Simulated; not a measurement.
# Ru3DyB2, PBE: a self-consistent calculation at fixed positions

Program: an electronic-structure code (development build), plane waves with its own PAW datasets. The cell is a known structure type with other elements put in, at an estimated volume. It was generated, and needn't be a real material.

## Input

Lengths are in Å, energies in eV and positions fractional. Keys for the starting density, mixing and convergence are left out.

```yaml
crystal:
  lattice:
    - [2.744449, 4.75352, 0.0]
    - [-2.744449, 4.75352, 0.0]
    - [0.0, 0.0, 3.027387]
  atoms:
    - { symbol: Ru, position: [0.5, 0.5, 0.5] }
    - { symbol: Ru, position: [0.5, 0.0, 0.5] }
    - { symbol: Ru, position: [0.0, 0.5, 0.5] }
    - { symbol: Dy, position: [0.0, 0.0, 0.0] }
    - { symbol: B, position: [0.3333, 0.3334, 0.0] }
    - { symbol: B, position: [0.6666, 0.6667, 0.0] }
kpoints:
  mp_grid: { grid: [4, 4, 6], shift: [0.0, 0.0, 0.5] }
magnetization:
  spin_polarized: false
scf:
  occupations: { method: fermi_dirac }
  lower_state_search: "off"
hamiltonian:
  pseudopotentials: { kind: paw }
  xc: pbe
basis:
  ecutwfc: 420
```

## Result

- Free energy: -28552.2750 eV per cell, -4758.7125 eV per atom (its zero depends on the PAW datasets)
- Energy extrapolated to zero smearing: -28551.8939 eV per cell
- Valence electrons: 74
- k-points at the start of the run: 21
- Spin: not polarised

Electrons near each atom are the smooth valence density's integral over a sphere (radii in Å: Ru 1.40, Dy 1.40, B 1.15). The spheres may overlap, only waves up to 11 Å⁻¹ are summed, and the values aren't ionic charges.

| Atom | Electrons |
|---|---|
| Ru 1 | 15.51 |
| Ru 2 | 15.51 |
| Ru 3 | 15.51 |
| Dy 4 | 17.99 |
| B 5 | 3.16 |
| B 6 | 3.16 |

Long-wave Fourier components of the smooth valence density, as its integral over the cell times exp(-iG·r), in electrons:

| h k l | d, Å | Re | Im |
|---|---|---|---|
| 0 1 0 | 4.753 | 1.08 | 0.00 |
| 1 0 0 | 4.753 | 1.08 | 0.00 |
| 1 1 0 | 4.753 | 1.08 | 0.00 |
| 0 0 1 | 3.027 | -13.6 | 0.00 |
| 1 -1 0 | 2.744 | 5.18 | 0.00 |
| 1 2 0 | 2.744 | 5.18 | 0.00 |
| 2 1 0 | 2.744 | 5.18 | 0.00 |
| 0 1 1 | 2.554 | 18.3 | 0.00 |
| 0 1 -1 | 2.554 | 18.3 | 0.00 |
| 1 0 1 | 2.554 | 18.3 | 0.00 |
| 1 0 -1 | 2.554 | 18.3 | 0.00 |
| 1 1 1 | 2.554 | 18.3 | 0.00 |
| 1 1 -1 | 2.554 | 18.3 | 0.00 |
| 0 2 0 | 2.377 | 31.8 | 0.00 |

This state isn't known to be the ground state.
